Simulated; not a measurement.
# Rb2NaCrF6, a composed functional: a self-consistent calculation at fixed positions

Program: an electronic-structure code (development build), plane waves with its own PAW datasets. The cell is strained, with displaced atoms. It was generated, and needn't be a real material.

## Input

Lengths are in Å, energies in eV and positions fractional. Keys for the starting density, mixing and convergence are left out.

```yaml
crystal:
  lattice:
    - [0.093866, 4.36031, 4.378974]
    - [4.58552, 0.086189, 4.386652]
    - [4.486361, 4.268829, 0.185347]
  atoms:
    - { symbol: Rb, position: [0.249313, 0.252003, 0.246624] }
    - { symbol: Rb, position: [0.750124, 0.748339, 0.750627] }
    - { symbol: Na, position: [0.496123, 0.505405, 0.499224] }
    - { symbol: Cr, position: [0.994499, 0.998436, 0.006342] }
    - { symbol: F, position: [0.769057, 0.231826, 0.227619] }
    - { symbol: F, position: [0.239416, 0.76692, 0.226938] }
    - { symbol: F, position: [0.228323, 0.768411, 0.777617] }
    - { symbol: F, position: [0.778479, 0.223945, 0.765712] }
    - { symbol: F, position: [0.238282, 0.224619, 0.76948] }
    - { symbol: F, position: [0.779399, 0.76546, 0.230739] }
kpoints:
  mp_grid: { grid: [4, 4, 4], shift: [0.0, 0.5, 0.0] }
magnetization:
  spin_polarized: false
scf:
  occupations: { method: fermi_dirac, width: 0.0133 }
  lower_state_search: "off"
hamiltonian:
  pseudopotentials: { kind: paw }
  xc: { exchange: r2scan, correlation: pbesol }
basis:
  ecutwfc: 500
```

## Result

- Free energy: -16324.5948 eV per cell, -1632.4595 eV per atom (its zero depends on the PAW datasets)
- Energy extrapolated to zero smearing: -16324.5833 eV per cell
- Valence electrons: 83
- k-points at the start of the run: 32
- Spin: not polarised

Electrons near each atom are the smooth valence density's integral over a sphere (radii in Å: Rb 1.40, Na 1.40, Cr 1.40, F 0.96). The spheres may overlap, only waves up to 11 Å⁻¹ are summed, and the values aren't ionic charges.

| Atom | Electrons |
|---|---|
| Rb 1 | 7.46 |
| Rb 2 | 7.46 |
| Na 3 | 8.32 |
| Cr 4 | 13.59 |
| F 5 | 6.73 |
| F 6 | 6.74 |
| F 7 | 6.73 |
| F 8 | 6.74 |
| F 9 | 6.74 |
| F 10 | 6.75 |

Long-wave Fourier components of the smooth valence density, as the integral over the cell of the density times exp(-iG·r), in electrons:

| h k l | d, Å | Re | Im |
|---|---|---|---|
| 1 1 1 | 5.160 | 8.92 | -0.01 |
| 0 1 0 | 5.020 | 8.60 | 0.47 |
| 1 0 0 | 5.018 | 8.76 | 0.00 |
| 0 0 1 | 4.873 | 9.07 | -0.47 |
| 0 1 1 | 4.486 | 19.7 | 0.63 |
| 1 1 0 | 4.284 | 19.7 | 0.46 |
| 1 0 1 | 4.269 | 19.7 | -0.37 |
| 1 2 1 | 3.169 | 14.6 | 0.27 |
| 1 -1 0 | 3.096 | 14.2 | 0.50 |
| 2 1 1 | 3.089 | 14.2 | 2.14 |
| 1 1 2 | 3.088 | 14.2 | -0.39 |
| 1 0 -1 | 3.032 | 13.9 | 0.20 |
| 0 1 -1 | 2.963 | 13.7 | -0.11 |
| 1 2 2 | 2.724 | 0.50 | 0.15 |

This state isn't known to be the ground state. Spin polarisation was switched off, and a magnetic state may lie much lower.
